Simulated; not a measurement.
# Ti4O6, r2SCAN: a self-consistent calculation at fixed positions

Program: an electronic-structure code (development build), plane waves with its own PAW datasets. The cell is strained, with displaced atoms. It was generated, and needn't be a real material.

## Input

Lengths are in Å, energies in eV and positions fractional. Keys for the starting density, mixing and convergence are left out.

```yaml
crystal:
  lattice:
    - [5.5810334, -0.01141806, 0.00348636]
    - [3.04396797, 4.66339793, -0.00121819]
    - [3.05287525, 1.64220142, 4.36505765]
  atoms:
    - { symbol: Ti, position: [0.09187997, 0.11039705, 0.09314195], spin: 1.0 }
    - { symbol: Ti, position: [0.3904603, 0.42624644, 0.39391281], spin: 1.0 }
    - { symbol: Ti, position: [0.91111857, 0.90363048, 0.87714546], spin: 1.0 }
    - { symbol: Ti, position: [0.60616759, 0.58270491, 0.61190986], spin: 1.0 }
    - { symbol: O, position: [0.69675464, 0.8123497, 0.25801489] }
    - { symbol: O, position: [0.24227544, 0.70718602, 0.80932978] }
    - { symbol: O, position: [0.80383322, 0.24547138, 0.70041643] }
    - { symbol: O, position: [0.30080057, 0.20441749, 0.7345755] }
    - { symbol: O, position: [0.75248444, 0.28523567, 0.21059205] }
    - { symbol: O, position: [0.18727338, 0.74229955, 0.29589812] }
kpoints:
  mp_grid: { grid: [4, 4, 4], shift: [0.5, 0.0, 0.5] }
magnetization:
  spin_polarized: true
scf:
  occupations: { method: fermi_dirac, width: 0.0289 }
hamiltonian:
  pseudopotentials: { kind: paw }
  xc: r2scan
basis:
  ecutwfc: 500
```

## Result

- Free energy: -13420.8897 eV per cell, -1342.0890 eV per atom (its zero depends on the PAW datasets)
- Energy extrapolated to zero smearing: -13420.8896 eV per cell
- Valence electrons: 84
- k-points at the start of the run: 32
- Spin: collinear
- Total spin moment of the cell: about 0.0 μB

Electrons near each atom are the smooth valence density's integral over a sphere (radii in Å: Ti 1.40, O 0.95). The spheres may overlap, only waves up to 11 Å⁻¹ are summed, and the values aren't ionic charges. The spin moments are the program's own, from other spheres that don't overlap.

| Atom | Electrons | Spin moment, μB |
|---|---|---|
| Ti 1 | 14.64 | -0.12 |
| Ti 2 | 15.30 | 0.06 |
| Ti 3 | 14.99 | 0.11 |
| Ti 4 | 14.62 | -0.06 |
| O 5 | 6.05 | -0.01 |
| O 6 | 6.32 | -0.01 |
| O 7 | 6.44 | -0.01 |
| O 8 | 6.22 | 0.01 |
| O 9 | 6.29 | 0.01 |
| O 10 | 6.39 | 0.01 |

Long-wave Fourier components of the smooth valence density, as its integral over the cell times exp(-iG·r), in electrons:

| h k l | d, Å | Re | Im |
|---|---|---|---|
| 1 1 1 | 4.655 | 1.36 | -0.39 |
| 1 0 0 | 4.373 | 1.85 | -0.18 |
| 0 1 0 | 4.369 | -0.72 | -0.41 |
| 0 0 1 | 4.364 | -0.73 | 1.29 |
| 1 0 1 | 3.849 | 18.8 | -0.11 |
| 0 1 1 | 3.838 | 19.8 | 0.52 |
| 1 1 0 | 3.836 | 21.8 | 1.08 |
| 2 1 1 | 2.784 | -29.3 | -0.79 |
| 1 1 2 | 2.781 | -30.6 | -0.93 |
| 1 2 1 | 2.778 | -28.5 | 2.26 |
| 1 -1 0 | 2.659 | 17.0 | 1.53 |
| 0 1 -1 | 2.655 | 17.5 | -0.96 |
| 1 0 -1 | 2.653 | 17.7 | -1.37 |
| 2 1 2 | 2.391 | -0.03 | -2.30 |

This state isn't known to be the ground state.
